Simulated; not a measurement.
# S4GaInCd, PBE0: a self-consistent calculation at fixed positions

Program: an electronic-structure code (development build), plane waves with its own PAW datasets. The cell matches entry 1538374 of the Crystallography Open Database, at 0.977 times its volume per atom.

## Input

Lengths are in Å, energies in eV and positions fractional. Keys for the starting density, mixing and convergence are left out.

```yaml
crystal:
  lattice:
    - [3.88423, 0.0, 0.0]
    - [-1.942115, 3.363842, 0.0]
    - [0.0, 0.0, 12.624986]
  atoms:
    - { symbol: S, position: [0.0, 0.0, 0.342] }
    - { symbol: S, position: [0.3333, 0.6667, 0.102] }
    - { symbol: Ga, position: [0.3333, 0.6667, 0.286] }
    - { symbol: In, position: [0.3333, 0.6667, 0.804] }
    - { symbol: Cd, position: [0.0, 0.0, 0.537] }
    - { symbol: S, position: [0.6667, 0.3333, 0.923] }
    - { symbol: S, position: [0.3333, 0.6667, 0.611] }
kpoints:
  mp_grid: { grid: [3, 3, 1], shift: [0, 0, 0] }
magnetization:
  spin_polarized: false
scf:
  occupations: { method: fermi_dirac }
hamiltonian:
  pseudopotentials: { kind: paw }
  xc: pbe0
basis:
  ecutwfc: 420
```

## Result

The hybrid ran on the mesh above. Its free energy and density were then corrected to a 5×5×2 mesh, by adding the change that a PBE run showed between the two meshes.

- Free energy: -21253.9978 eV per cell, -3036.2854 eV per atom (its zero depends on the PAW datasets)
- Valence electrons: 70
- k-points at the start of the run: 4
- Spin: not polarised

Electrons near each atom are the smooth valence density's integral over a sphere (radii in Å: S 1.32, Ga 1.40, In 1.40, Cd 1.40). The spheres may overlap, only waves up to 11 Å⁻¹ are summed, and the values aren't ionic charges.

| Atom | Electrons |
|---|---|
| S 1 | 5.47 |
| S 2 | 5.07 |
| Ga 3 | 12.12 |
| In 4 | 11.36 |
| Cd 5 | 18.96 |
| S 6 | 5.05 |
| S 7 | 5.56 |

Long-wave Fourier components of the smooth valence density, as the integral over the cell of the density times exp(-iG·r), in electrons:

| h k l | d, Å | Re | Im |
|---|---|---|---|
| 0 0 1 | 12.625 | -15.3 | 1.99 |
| 0 0 2 | 6.312 | 0.10 | 2.72 |
| 0 0 3 | 4.208 | -9.14 | 16.3 |
| 0 1 0 | 3.364 | 4.03 | 18.1 |
| 1 0 0 | 3.364 | 4.03 | -18.1 |
| 1 -1 0 | 3.364 | 4.04 | 18.1 |
| 0 1 1 | 3.250 | -14.5 | -0.99 |
| 0 1 -1 | 3.250 | -19.4 | -2.48 |
| 1 0 1 | 3.250 | -19.4 | 2.48 |
| 1 0 -1 | 3.250 | -14.5 | 0.99 |
| 1 -1 1 | 3.250 | -14.5 | -1.04 |
| 1 -1 -1 | 3.250 | -19.4 | -2.50 |
| 0 0 4 | 3.156 | 7.25 | -28.1 |
| 0 1 2 | 2.969 | 15.4 | -18.7 |

This state isn't known to be the ground state.
